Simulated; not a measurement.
# Co4Pr4Pd2, r2SCAN: a self-consistent calculation at fixed positions

Program: an electronic-structure code (development build), plane waves with its own PAW datasets. The cell is a known structure type with other elements put in, at an estimated volume. It was generated, and needn't be a real material.

## Input

Lengths are in Å, energies in eV and positions fractional. Keys for the starting density, mixing and convergence are left out.

```yaml
crystal:
  lattice:
    - [4.842398, 2.830746, 0.0]
    - [4.842398, -2.830746, 0.0]
    - [1.879799, 0.0, -7.601622]
  atoms:
    - { symbol: Co, position: [0.28106, 0.99858, 0.99405] }
    - { symbol: Co, position: [0.00142, 0.71894, 0.50595] }
    - { symbol: Co, position: [0.71894, 0.00142, 0.00595] }
    - { symbol: Co, position: [0.99858, 0.28106, 0.49405] }
    - { symbol: Pr, position: [0.50019, 0.20831, 0.64571] }
    - { symbol: Pr, position: [0.79169, 0.49981, 0.85429] }
    - { symbol: Pr, position: [0.49981, 0.79169, 0.35429] }
    - { symbol: Pr, position: [0.20831, 0.50019, 0.14571] }
    - { symbol: Pd, position: [0.1252, 0.8748, 0.75] }
    - { symbol: Pd, position: [0.8748, 0.1252, 0.25] }
kpoints:
  mp_grid: { grid: [4, 4, 3], shift: [0.0, 0.0, 0.0] }
magnetization:
  spin_polarized: false
scf:
  occupations: { method: fermi_dirac, width: 0.0304 }
  lower_state_search: standard
hamiltonian:
  pseudopotentials: { kind: paw }
  xc: r2scan
basis:
  ecutwfc: 500
```

## Result

- Free energy: -62287.0779 eV per cell, -6228.7078 eV per atom (its zero depends on the PAW datasets)
- Energy extrapolated to zero smearing: -62287.0019 eV per cell
- Valence electrons: 156
- k-points at the start of the run: 17
- Spin: not polarised

Electrons near each atom are the smooth valence density's integral over a sphere (radii in Å: Co 1.39, Pr 1.40, Pd 1.40). The spheres may overlap, only waves up to 11 Å⁻¹ are summed, and the values aren't ionic charges.

| Atom | Electrons |
|---|---|
| Co 1 | 16.60 |
| Co 2 | 16.60 |
| Co 3 | 16.60 |
| Co 4 | 16.60 |
| Pr 5 | 10.40 |
| Pr 6 | 10.40 |
| Pr 7 | 10.40 |
| Pr 8 | 10.40 |
| Pd 9 | 17.33 |
| Pd 10 | 17.33 |

Long-wave Fourier components of the smooth valence density, as its integral over the cell times exp(-iG·r), in electrons:

| h k l | d, Å | Re | Im |
|---|---|---|---|
| 0 1 0 | 4.850 | 32.3 | 0.00 |
| 1 0 0 | 4.850 | 32.3 | 0.00 |
| 1 1 0 | 4.701 | 9.68 | 0.00 |
| 0 1 1 | 4.340 | 13.3 | 0.00 |
| 1 0 1 | 4.340 | -13.3 | 0.00 |
| 0 1 -1 | 3.877 | 31.3 | 0.00 |
| 1 0 -1 | 3.877 | -31.3 | 0.00 |
| 0 0 2 | 3.801 | 21.1 | 0.00 |
| 1 1 2 | 3.379 | -5.48 | 0.00 |
| 0 1 2 | 3.189 | -3.43 | 0.00 |
| 1 0 2 | 3.189 | -3.43 | 0.00 |
| 1 -1 0 | 2.831 | -15.4 | 0.00 |
| 0 1 -2 | 2.826 | 13.5 | 0.00 |
| 1 0 -2 | 2.826 | 13.5 | 0.00 |

This state isn't known to be the ground state.
